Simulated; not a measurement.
# Os7Mo6, r2SCAN: a self-consistent calculation at fixed positions

Program: an electronic-structure code (development build), plane waves with its own PAW datasets. The cell is a known structure type with other elements put in, then strained and with its atoms displaced. It was generated, and needn't be a real material.

## Input

Lengths are in Å, energies in eV and positions fractional. Keys for the starting density, mixing and convergence are left out.

```yaml
crystal:
  lattice:
    - [4.636696, 0.027116, 0.094126]
    - [-2.294865, 4.279243, -0.063646]
    - [-2.138408, 1.382363, 8.613712]
  atoms:
    - { symbol: Os, position: [0.00887, 0.985287, 0.994482] }
    - { symbol: Os, position: [0.585382, 0.913257, 0.769163] }
    - { symbol: Os, position: [0.071953, 0.91339, 0.768772] }
    - { symbol: Os, position: [0.096239, 0.43395, 0.764428] }
    - { symbol: Os, position: [0.890541, 0.588659, 0.222876] }
    - { symbol: Os, position: [0.909098, 0.087699, 0.222282] }
    - { symbol: Os, position: [0.424016, 0.116153, 0.235487] }
    - { symbol: Mo, position: [0.164377, 0.815506, 0.498393] }
    - { symbol: Mo, position: [0.842885, 0.162749, 0.508551] }
    - { symbol: Mo, position: [0.344491, 0.649884, 0.048875] }
    - { symbol: Mo, position: [0.634678, 0.340214, 0.960982] }
    - { symbol: Mo, position: [0.436713, 0.549078, 0.360483] }
    - { symbol: Mo, position: [0.560517, 0.46965, 0.645675] }
kpoints:
  mp_grid: { grid: [5, 4, 2], shift: [0.0, 0.0, 0.0] }
magnetization:
  spin_polarized: false
scf:
  occupations: { method: fermi_dirac }
  lower_state_search: "off"
hamiltonian:
  pseudopotentials: { kind: paw }
  xc: r2scan
basis:
  ecutwfc: 500
```

## Result

- Free energy: -109579.8533 eV per cell, -8429.2195 eV per atom (its zero depends on the PAW datasets)
- Energy extrapolated to zero smearing: -109579.7113 eV per cell
- Valence electrons: 196
- k-points at the start of the run: 22
- Spin: not polarised

Electrons near each atom are the smooth valence density's integral over a sphere (radii in Å: Os 1.40, Mo 1.40). The spheres may overlap, only waves up to 11 Å⁻¹ are summed, and the values aren't ionic charges.

| Atom | Electrons |
|---|---|
| Os 1 | 16.07 |
| Os 2 | 16.11 |
| Os 3 | 16.30 |
| Os 4 | 15.97 |
| Os 5 | 16.03 |
| Os 6 | 16.05 |
| Os 7 | 16.08 |
| Mo 8 | 12.98 |
| Mo 9 | 12.99 |
| Mo 10 | 13.04 |
| Mo 11 | 13.05 |
| Mo 12 | 13.21 |
| Mo 13 | 13.31 |

Long-wave Fourier components of the smooth valence density, as its integral over the cell times exp(-iG·r), in electrons:

| h k l | d, Å | Re | Im |
|---|---|---|---|
| 0 0 1 | 8.661 | 9.00 | 0.85 |
| 0 0 2 | 4.330 | -24.0 | -3.48 |
| 0 1 0 | 4.241 | 8.24 | 2.20 |
| 1 0 0 | 4.067 | 9.99 | 0.74 |
| 0 1 1 | 4.066 | -0.21 | 0.61 |
| 1 -1 -1 | 3.986 | 12.7 | -2.89 |
| 1 -1 0 | 3.917 | 3.18 | -0.89 |
| 1 0 -1 | 3.873 | 0.81 | -1.65 |
| 0 1 -1 | 3.595 | 11.1 | -1.53 |
| 1 0 1 | 3.516 | 6.53 | 2.53 |
| 1 -1 -2 | 3.383 | 4.61 | -0.84 |
| 0 1 2 | 3.296 | -2.34 | 3.22 |
| 1 -1 1 | 3.261 | -2.46 | -4.18 |
| 1 0 -2 | 3.169 | -5.36 | -0.78 |

This state isn't known to be the ground state.
